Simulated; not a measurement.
# F11Hf2VNa, revPBE: a self-consistent calculation at fixed positions

Program: an electronic-structure code (development build), plane waves with its own PAW datasets. The cell is strained, with displaced atoms. It was generated, and needn't be a real material.

## Input

Lengths are in Å, energies in eV and positions fractional. Keys for the starting density, mixing and convergence are left out.

```yaml
crystal:
  lattice:
    - [4.583743, 3.426803, 0.109949]
    - [4.485361, -3.294273, -0.002611]
    - [3.308053, -0.066154, -6.798658]
  atoms:
    - { symbol: F, position: [0.270429, 0.270034, 0.884122] }
    - { symbol: F, position: [0.753044, 0.760823, 0.083908] }
    - { symbol: Hf, position: [0.509254, 0.511384, 0.75667] }
    - { symbol: Hf, position: [0.470631, 0.517142, 0.228309] }
    - { symbol: V, position: [0.993314, 0.00039, 0.484594] }
    - { symbol: F, position: [0.486941, 0.514391, 0.504548] }
    - { symbol: F, position: [0.235182, 0.812535, 0.671417] }
    - { symbol: F, position: [0.188122, 0.768896, 0.312761] }
    - { symbol: F, position: [0.762738, 0.201514, 0.299022] }
    - { symbol: F, position: [0.800498, 0.242083, 0.682741] }
    - { symbol: F, position: [0.3224, 0.678535, 0.991694] }
    - { symbol: F, position: [0.67401, 0.333459, 0.995298] }
    - { symbol: Na, position: [0.006714, 0.987208, 0.99871] }
    - { symbol: F, position: [0.227964, 0.265182, 0.352641] }
    - { symbol: F, position: [0.752721, 0.740885, 0.658782] }
kpoints:
  mp_grid: { grid: [4, 4, 3], shift: [0.0, 0.5, 0.5] }
magnetization:
  spin_polarized: false
scf:
  occupations: { method: fermi_dirac, width: 0.0579 }
  lower_state_search: "off"
hamiltonian:
  pseudopotentials: { kind: paw }
  xc: revpbe
basis:
  ecutwfc: 420
```

## Result

- Free energy: -44789.9396 eV per cell, -2985.9960 eV per atom (its zero depends on the PAW datasets)
- Energy extrapolated to zero smearing: -44789.8356 eV per cell
- Valence electrons: 151
- k-points at the start of the run: 24
- Spin: not polarised

Electrons near each atom are the smooth valence density's integral over a sphere (radii in Å: F 0.96, Hf 1.40, V 1.40, Na 1.40). The spheres may overlap, only waves up to 11 Å⁻¹ are summed, and the values aren't ionic charges.

| Atom | Electrons |
|---|---|
| F 1 | 6.76 |
| F 2 | 6.72 |
| Hf 3 | 24.76 |
| Hf 4 | 24.37 |
| V 5 | 12.23 |
| F 6 | 6.84 |
| F 7 | 6.78 |
| F 8 | 6.84 |
| F 9 | 6.76 |
| F 10 | 6.79 |
| F 11 | 6.82 |
| F 12 | 6.79 |
| Na 13 | 8.59 |
| F 14 | 6.76 |
| F 15 | 6.79 |

Long-wave Fourier components of the smooth valence density, as its integral over the cell times exp(-iG·r), in electrons:

| h k l | d, Å | Re | Im |
|---|---|---|---|
| 0 0 1 | 6.835 | 0.29 | 0.78 |
| 1 0 0 | 5.302 | -31.4 | -2.85 |
| 0 1 0 | 5.094 | -33.3 | 5.07 |
| 1 0 1 | 4.813 | -16.3 | -2.21 |
| 0 1 1 | 4.809 | -9.74 | -1.26 |
| 1 1 1 | 4.453 | 4.54 | 0.32 |
| 1 1 0 | 4.098 | 75.2 | 0.41 |
| 1 0 -1 | 3.758 | -1.54 | 4.50 |
| 0 1 -1 | 3.612 | -5.24 | 3.06 |
| 1 1 2 | 3.448 | -23.0 | -1.74 |
| 0 0 2 | 3.417 | -19.6 | -1.73 |
| 1 -1 0 | 3.358 | 53.0 | 5.68 |
| 0 1 2 | 3.319 | 58.4 | 4.05 |
| 1 0 2 | 3.269 | 56.6 | 6.62 |

This state isn't known to be the ground state.
